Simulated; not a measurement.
# Ru2Si2Ce, PBE: a self-consistent calculation at fixed positions

Program: an electronic-structure code (development build), plane waves with its own PAW datasets. The cell is strained, with displaced atoms. It was generated, and needn't be a real material.

## Input

Lengths are in Å, energies in eV and positions fractional. Keys for the starting density, mixing and convergence are left out.

```yaml
crystal:
  lattice:
    - [0.023349, 4.191019, -0.028278]
    - [4.181687, 0.023349, 0.017519]
    - [2.082018, 2.140272, -4.907987]
  atoms:
    - { symbol: Ru, position: [0.751062, 0.203676, 0.498361], spin: -3.79 }
    - { symbol: Ru, position: [0.224265, 0.722294, 0.533751], spin: -3.79 }
    - { symbol: Si, position: [0.361692, 0.372929, 0.263703], spin: 0.6 }
    - { symbol: Si, position: [0.633325, 0.639137, 0.759885], spin: 0.6 }
    - { symbol: Ce, position: [0.997547, 0.01117, 0.008785], spin: 0.25 }
kpoints:
  mp_grid: { grid: [5, 5, 4], shift: [0.0, 0.0, 0.0] }
magnetization:
  spin_polarized: true
scf:
  occupations: { method: fermi_dirac }
  lower_state_search: "off"
hamiltonian:
  pseudopotentials: { kind: paw }
  xc: pbe
basis:
  ecutwfc: 420
```

## Result

- Free energy: -19608.4590 eV per cell, -3921.6918 eV per atom (its zero depends on the PAW datasets)
- Valence electrons: 52
- Spin: collinear
- Total spin moment of the cell: about -0.4 μB

Electrons near each atom are the smooth valence density's integral over a sphere (radii in Å: Ru 1.40, Si 1.40, Ce 1.40). The spheres may overlap, only waves up to 11 Å⁻¹ are summed, and the values aren't ionic charges. The spin moments are the program's own, from other spheres that don't overlap.

| Atom | Electrons | Spin moment, μB |
|---|---|---|
| Ru 1 | 15.45 | 0.01 |
| Ru 2 | 15.41 | 0.01 |
| Si 3 | 3.84 | 0.00 |
| Si 4 | 4.04 | 0.00 |
| Ce 5 | 9.33 | -0.33 |

Long-wave Fourier components of the smooth valence density, as its integral over the cell times exp(-iG·r), in electrons:

| h k l | d, Å | Re | Im |
|---|---|---|---|
| 0 0 1 | 4.902 | -18.0 | 2.20 |
| 1 0 1 | 3.872 | 4.35 | -0.12 |
| 0 1 0 | 3.858 | 5.30 | -0.05 |
| 1 0 0 | 3.835 | 6.01 | 0.22 |
| 0 1 1 | 3.834 | -0.25 | -1.04 |
| 1 1 1 | 2.977 | -12.2 | -4.76 |
| 1 -1 0 | 2.943 | -12.2 | 3.45 |
| 1 0 2 | 2.594 | 2.00 | -0.15 |
| 0 1 -1 | 2.586 | 5.17 | 0.26 |
| 0 1 2 | 2.564 | 8.66 | -0.62 |
| 1 0 -1 | 2.560 | 1.08 | -0.26 |
| 1 1 2 | 2.548 | 19.2 | 1.21 |
| 1 -1 1 | 2.541 | 18.9 | -4.03 |
| 1 1 0 | 2.540 | 18.4 | 4.81 |

This state isn't known to be the ground state. An open f shell has many self-consistent states, and a run often ends in a higher one.
